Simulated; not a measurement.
# Sm3Ni6Si6, PBE: a self-consistent calculation at fixed positions

Program: an electronic-structure code (development build), plane waves with its own PAW datasets. The cell is a slab in vacuum. It was generated, and needn't be a real material.

## Input

Lengths are in Å, energies in eV and positions fractional. Keys for the starting density, mixing and convergence are left out.

```yaml
crystal:
  lattice:
    - [5.609862, 0.0, 0.0]
    - [1.386964, -3.745966, 0.0]
    - [0.0, 0.0, 20.959422]
  atoms:
    - { symbol: Sm, position: [0.278442, 0.876877, 0.1483] }
    - { symbol: Sm, position: [0.577921, 0.739905, 0.32433] }
    - { symbol: Sm, position: [0.854444, 0.605158, 0.501772] }
    - { symbol: Ni, position: [0.674225, 0.156699, 0.111586] }
    - { symbol: Ni, position: [0.008768, 0.960561, 0.280524] }
    - { symbol: Ni, position: [0.286564, 0.857678, 0.456662] }
    - { symbol: Ni, position: [0.541917, 0.727713, 0.020092] }
    - { symbol: Ni, position: [0.805992, 0.58324, 0.187707] }
    - { symbol: Ni, position: [0.135854, 0.451285, 0.364342] }
    - { symbol: Si, position: [0.871682, 0.560148, 0.086075] }
    - { symbol: Si, position: [0.171134, 0.421014, 0.259799] }
    - { symbol: Si, position: [0.495481, 0.241254, 0.440088] }
    - { symbol: Si, position: [0.347281, 0.357417, 0.042861] }
    - { symbol: Si, position: [0.651001, 0.180539, 0.222339] }
    - { symbol: Si, position: [0.930558, 0.996103, 0.390343] }
kpoints:
  mp_grid: { grid: [4, 5, 1], shift: [0.0, 0.0, 0.0] }
magnetization:
  spin_polarized: false
scf:
  occupations: { method: fermi_dirac }
  lower_state_search: "off"
hamiltonian:
  pseudopotentials: { kind: paw }
  xc: pbe
basis:
  ecutwfc: 420
```

## Result

- Free energy: -63579.5626 eV per cell, -4238.6375 eV per atom (its zero depends on the PAW datasets)
- Energy extrapolated to zero smearing: -63578.2920 eV per cell
- Valence electrons: 180
- k-points at the start of the run: 11
- Spin: not polarised

Electrons near each atom are the smooth valence density's integral over a sphere (radii in Å: Sm 1.40, Ni 1.38, Si 1.40). The spheres may overlap, only waves up to 11 Å⁻¹ are summed, and the values aren't ionic charges.

| Atom | Electrons |
|---|---|
| Sm 1 | 13.73 |
| Sm 2 | 13.78 |
| Sm 3 | 13.71 |
| Ni 4 | 18.04 |
| Ni 5 | 18.16 |
| Ni 6 | 17.72 |
| Ni 7 | 17.68 |
| Ni 8 | 18.12 |
| Ni 9 | 18.00 |
| Si 10 | 3.72 |
| Si 11 | 3.87 |
| Si 12 | 3.51 |
| Si 13 | 3.50 |
| Si 14 | 3.78 |
| Si 15 | 3.76 |

Long-wave Fourier components of the smooth valence density, as its integral over the cell times exp(-iG·r), in electrons:

| h k l | d, Å | Re | Im |
|---|---|---|---|
| 0 0 1 | 20.959 | -6.68 | -107 |
| 0 0 2 | 10.480 | 6.82 | -3.26 |
| 0 0 3 | 6.987 | -8.96 | -29.2 |
| 1 0 0 | 5.261 | -0.37 | 8.91 |
| 0 0 4 | 5.240 | 3.17 | -3.45 |
| 1 0 1 | 5.103 | -23.2 | 13.5 |
| 1 0 -1 | 5.103 | -34.9 | 34.3 |
| 1 0 2 | 4.702 | 3.90 | 9.40 |
| 1 0 -2 | 4.702 | -57.1 | -21.6 |
| 1 0 3 | 4.203 | -21.2 | 10.5 |
| 1 0 -3 | 4.203 | 3.48 | -34.1 |
| 0 0 5 | 4.192 | -14.9 | 3.94 |
| 0 1 0 | 3.746 | -0.09 | 39.8 |
| 1 1 0 | 3.723 | -4.54 | -27.0 |

This state isn't known to be the ground state.
